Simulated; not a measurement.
# InLu3N, HSE06 with spin-orbit coupling: a self-consistent calculation at fixed positions

Program: an electronic-structure code (development build), plane waves with its own PAW datasets. The cell is strained, with displaced atoms. It was generated, and needn't be a real material.

## Input

Lengths are in Å, energies in eV and positions fractional. Keys for the starting density, mixing and convergence are left out.

```yaml
crystal:
  lattice:
    - [4.788421, 0.001277, -0.004253]
    - [0.001277, 4.783364, -0.012765]
    - [-0.004253, -0.012765, 4.780662]
  atoms:
    - { symbol: In, position: [0.025578, 0.06727, 0.03252] }
    - { symbol: Lu, position: [0.466891, 0.502803, 0.000926] }
    - { symbol: Lu, position: [0.960978, 0.527151, 0.521149] }
    - { symbol: Lu, position: [0.51247, 0.960445, 0.491647] }
    - { symbol: "N", position: [0.55118, 0.458551, 0.443933] }
kpoints:
  mp_grid: { grid: [2, 2, 2], shift: [0, 0, 0] }
magnetization:
  noncollinear: true
  spin_orbit: true
scf:
  occupations: { method: cold, width: 0.0414 }
hamiltonian:
  pseudopotentials: { kind: paw_fr }
  xc: hse06
basis:
  ecutwfc: 420
```

## Result

The hybrid ran on the mesh above. Its free energy and density were then corrected to a 4×4×4 mesh, by adding the change that a PBE run showed between the two meshes.

- Free energy: -50187.7815 eV per cell, -10037.5563 eV per atom (its zero depends on the PAW datasets)
- Valence electrons: 93
- k-points at the start of the run: 8
- Spin: spinor wavefunctions, with every site's spin moment under 0.01 μB

Electrons near each atom are the smooth valence density's integral over a sphere (radii in Å: In 1.40, Lu 1.40, N 1.02). The spheres may overlap, only waves up to 11 Å⁻¹ are summed, and the values aren't ionic charges.

| Atom | Electrons |
|---|---|
| In 1 | 11.55 |
| Lu 2 | 22.98 |
| Lu 3 | 23.10 |
| Lu 4 | 22.90 |
| N 5 | 4.97 |

Long-wave Fourier components of the smooth valence density, as its integral over the cell times exp(-iG·r), in electrons:

| h k l | d, Å | Re | Im |
|---|---|---|---|
| 1 0 0 | 4.788 | -15.1 | 2.15 |
| 0 1 0 | 4.783 | -16.2 | 3.77 |
| 0 0 1 | 4.781 | -14.8 | -2.04 |
| 0 1 -1 | 3.390 | -5.95 | -6.24 |
| 1 0 -1 | 3.386 | -5.44 | -15.1 |
| 1 1 0 | 3.385 | -7.56 | -5.92 |
| 1 -1 0 | 3.383 | -4.94 | 2.61 |
| 1 0 1 | 3.380 | -6.23 | -9.10 |
| 0 1 1 | 3.372 | -8.41 | -13.1 |
| 1 1 -1 | 2.769 | 51.7 | 7.25 |
| 1 -1 1 | 2.765 | 51.1 | 4.86 |
| 1 -1 -1 | 2.758 | 49.2 | 12.0 |
| 1 1 1 | 2.756 | 49.9 | -0.21 |
| 2 0 0 | 2.394 | 49.0 | 6.98 |

This state isn't known to be the ground state.
